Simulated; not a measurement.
# Li4Fe2Si2O8, PBE: a self-consistent calculation at fixed positions

Program: an electronic-structure code (development build), plane waves with its own PAW datasets. The cell is strained, with displaced atoms. It was generated, and needn't be a real material.

## Input

Lengths are in Å, energies in eV and positions fractional. Keys for the starting density, mixing and convergence are left out.

```yaml
crystal:
  lattice:
    - [6.039725, -0.03665, 0.039587]
    - [-0.031243, 5.215917, 0.089143]
    - [0.031354, 0.082825, 4.789355]
  atoms:
    - { symbol: Li, position: [0.232869, 0.302031, 0.014166] }
    - { symbol: Li, position: [0.284466, 0.665112, 0.47424] }
    - { symbol: Li, position: [0.751205, 0.331995, 0.993272] }
    - { symbol: Li, position: [0.731423, 0.699666, 0.503851] }
    - { symbol: Fe, position: [0.477467, 0.814791, 0.979051] }
    - { symbol: Fe, position: [0.986843, 0.156274, 0.516082] }
    - { symbol: Si, position: [0.989985, 0.839029, 0.004774] }
    - { symbol: Si, position: [0.53223, 0.187918, 0.509833] }
    - { symbol: O, position: [0.21989, 0.671916, 0.891018] }
    - { symbol: O, position: [0.297502, 0.308242, 0.401202] }
    - { symbol: O, position: [0.785323, 0.674307, 0.871385] }
    - { symbol: O, position: [0.726403, 0.306015, 0.401574] }
    - { symbol: O, position: [0.023028, 0.145104, 0.914743] }
    - { symbol: O, position: [0.512114, 0.86687, 0.408706] }
    - { symbol: O, position: [0.521488, 0.175536, 0.812409] }
    - { symbol: O, position: [0.982182, 0.814749, 0.395585] }
kpoints:
  mp_grid: { grid: [3, 4, 4], shift: [0.5, 0.5, 0.5] }
magnetization:
  spin_polarized: false
scf:
  occupations: { method: fermi_dirac }
  lower_state_search: "off"
hamiltonian:
  pseudopotentials: { kind: paw }
  xc: pbe
basis:
  ecutwfc: 420
```

## Result

- Free energy: -15595.8852 eV per cell, -974.7428 eV per atom (its zero depends on the PAW datasets)
- Energy extrapolated to zero smearing: -15595.6338 eV per cell
- Valence electrons: 100
- k-points at the start of the run: 24
- Spin: not polarised

Electrons near each atom are the smooth valence density's integral over a sphere (radii in Å: Li 1.40, Fe 1.40, Si 1.40, O 0.95). The spheres may overlap, only waves up to 11 Å⁻¹ are summed, and the values aren't ionic charges.

| Atom | Electrons |
|---|---|
| Li 1 | 4.74 |
| Li 2 | 4.18 |
| Li 3 | 4.10 |
| Li 4 | 5.47 |
| Fe 5 | 16.07 |
| Fe 6 | 16.27 |
| Si 7 | 5.98 |
| Si 8 | 9.05 |
| O 9 | 5.82 |
| O 10 | 5.84 |
| O 11 | 5.84 |
| O 12 | 6.08 |
| O 13 | 5.90 |
| O 14 | 5.81 |
| O 15 | 6.01 |
| O 16 | 5.74 |

Long-wave Fourier components of the smooth valence density, as its integral over the cell times exp(-iG·r), in electrons:

| h k l | d, Å | Re | Im |
|---|---|---|---|
| 1 0 0 | 6.039 | -0.73 | 1.07 |
| 0 1 0 | 5.213 | 14.4 | 0.32 |
| 0 0 1 | 4.787 | -3.17 | 5.39 |
| 1 -1 0 | 3.971 | 0.02 | 15.4 |
| 1 1 0 | 3.922 | 3.46 | -14.3 |
| 1 0 1 | 3.776 | -15.6 | -5.00 |
| 1 0 -1 | 3.727 | -14.2 | -4.63 |
| 0 1 1 | 3.588 | -3.88 | 19.8 |
| 0 1 -1 | 3.467 | -2.57 | 17.3 |
| 1 1 1 | 3.087 | -6.19 | -5.81 |
| 1 -1 -1 | 3.083 | -9.52 | 2.03 |
| 1 -1 1 | 3.030 | -10.1 | -0.74 |
| 2 0 0 | 3.019 | 17.8 | 4.13 |
| 1 1 -1 | 2.984 | -9.13 | -4.75 |

This state isn't known to be the ground state.
